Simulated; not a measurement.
# Ga2LiIr, PBE: a self-consistent calculation at fixed positions

Program: an electronic-structure code (development build), plane waves with its own PAW datasets. The cell is a known structure type with other elements put in, then strained and with its atoms displaced. It was generated, and needn't be a real material.

## Input

Lengths are in Å, energies in eV and positions fractional. Keys for the starting density, mixing and convergence are left out.

```yaml
crystal:
  lattice:
    - [-0.001453, 3.016597, 3.013056]
    - [3.010707, 0.001132, 3.01047]
    - [3.010132, 3.013437, 0.001707]
  atoms:
    - { symbol: Ga, position: [0.25502, 0.217972, 0.241065] }
    - { symbol: Ga, position: [0.709655, 0.732089, 0.804624] }
    - { symbol: Li, position: [0.456959, 0.512619, 0.523656] }
    - { symbol: Ir, position: [0.032222, 0.999502, 0.988344] }
kpoints:
  mp_grid: { grid: [5, 5, 5], shift: [0.5, 0.0, 0.0] }
magnetization:
  spin_polarized: false
scf:
  occupations: { method: fermi_dirac }
  lower_state_search: "off"
hamiltonian:
  pseudopotentials: { kind: paw }
  xc: pbe
basis:
  ecutwfc: 420
```

## Result

- Free energy: -19707.5634 eV per cell, -4926.8909 eV per atom (its zero depends on the PAW datasets)
- Energy extrapolated to zero smearing: -19707.5368 eV per cell
- Valence electrons: 46
- k-points at the start of the run: 63
- Spin: not polarised

Electrons near each atom are the smooth valence density's integral over a sphere (radii in Å: Ga 1.40, Li 1.40, Ir 1.40). The spheres may overlap, only waves up to 11 Å⁻¹ are summed, and the values aren't ionic charges.

| Atom | Electrons |
|---|---|
| Ga 1 | 12.36 |
| Ga 2 | 12.40 |
| Li 3 | 3.23 |
| Ir 4 | 16.23 |

Long-wave Fourier components of the smooth valence density, as its integral over the cell times exp(-iG·r), in electrons:

| h k l | d, Å | Re | Im |
|---|---|---|---|
| 1 0 0 | 3.481 | 6.42 | -3.21 |
| 1 1 1 | 3.479 | 7.29 | -1.80 |
| 0 1 0 | 3.477 | 10.2 | 0.33 |
| 0 0 1 | 3.476 | 13.2 | 0.61 |
| 1 0 1 | 3.014 | -6.33 | -0.48 |
| 0 1 1 | 3.011 | -5.80 | 0.10 |
| 1 1 0 | 3.011 | -5.78 | -6.47 |
| 2 1 1 | 2.132 | 21.5 | 1.83 |
| 1 -1 0 | 2.131 | 21.8 | -1.42 |
| 1 1 2 | 2.130 | 21.7 | -0.77 |
| 1 0 -1 | 2.129 | 20.7 | 2.36 |
| 1 2 1 | 2.129 | 21.5 | 3.16 |
| 0 1 -1 | 2.129 | 21.5 | 3.93 |
| 2 0 1 | 1.819 | 4.19 | -1.95 |

This state isn't known to be the ground state.
